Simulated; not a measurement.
# SnHgK2Se4, a composed functional: a self-consistent calculation at fixed positions

Program: an electronic-structure code (development build), plane waves with its own PAW datasets. The cell matches entry 1535475 of the Crystallography Open Database, at 1.042 times its volume per atom.

## Input

Lengths are in Å, energies in eV and positions fractional. Keys for the starting density, mixing and convergence are left out.

```yaml
crystal:
  lattice:
    - [-4.089845, 4.089845, 3.522911]
    - [4.089845, -4.089845, 3.522911]
    - [4.089845, 4.089845, -3.522911]
  atoms:
    - { symbol: Sn, position: [0.5, 0.5, 0.0] }
    - { symbol: Hg, position: [0.0, 0.0, 0.0] }
    - { symbol: K, position: [0.5, 0.0, 0.5] }
    - { symbol: K, position: [0.0, 0.5, 0.5] }
    - { symbol: Se, position: [0.5641, 0.5641, 0.6556] }
    - { symbol: Se, position: [0.4359, 0.0915, 0.0] }
    - { symbol: Se, position: [0.9085, 0.9085, 0.3444] }
    - { symbol: Se, position: [0.0915, 0.4359, 0.0] }
kpoints:
  mp_grid: { grid: [4, 4, 3], shift: [0.0, 0.0, 0.0] }
magnetization:
  spin_polarized: false
scf:
  occupations: { method: fermi_dirac }
  lower_state_search: "off"
hamiltonian:
  pseudopotentials: { kind: paw }
  xc: { exchange: r2scan, correlation: pbe }
basis:
  ecutwfc: 500
```

## Result

- Free energy: -44867.2588 eV per cell, -5608.4073 eV per atom (its zero depends on the PAW datasets)
- Energy extrapolated to zero smearing: -44867.2588 eV per cell
- Valence electrons: 116
- k-points at the start of the run: 17
- Spin: not polarised

Electrons near each atom are the smooth valence density's integral over a sphere (radii in Å: Sn 1.40, Hg 1.40, K 1.40, Se 1.40). The spheres may overlap, only waves up to 11 Å⁻¹ are summed, and the values aren't ionic charges.

| Atom | Electrons |
|---|---|
| Sn 1 | 12.17 |
| Hg 2 | 18.51 |
| K 3 | 7.84 |
| K 4 | 7.84 |
| Se 5 | 15.02 |
| Se 6 | 15.02 |
| Se 7 | 15.02 |
| Se 8 | 15.02 |

Long-wave Fourier components of the smooth valence density, as its integral over the cell times exp(-iG·r), in electrons:

| h k l | d, Å | Re | Im |
|---|---|---|---|
| 0 0 1 | 5.784 | 26.9 | 0.00 |
| 1 -1 0 | 5.784 | 26.9 | 0.00 |
| 0 1 0 | 5.338 | 3.41 | 0.00 |
| 0 1 -1 | 5.338 | 3.41 | 0.00 |
| 1 0 0 | 5.338 | 3.41 | 0.00 |
| 1 0 -1 | 5.338 | 3.41 | 0.00 |
| 1 -1 1 | 4.090 | 9.04 | 0.00 |
| 1 -1 -1 | 4.090 | 9.04 | 0.00 |
| 1 1 -1 | 3.523 | -13.0 | 0.00 |
| 0 1 1 | 3.247 | 5.74 | -33.5 |
| 0 1 -2 | 3.247 | 5.74 | -33.5 |
| 1 0 1 | 3.247 | 5.74 | -33.5 |
| 1 0 -2 | 3.247 | 5.74 | -33.5 |
| 1 -2 0 | 3.247 | 5.74 | -33.5 |

This state isn't known to be the ground state.
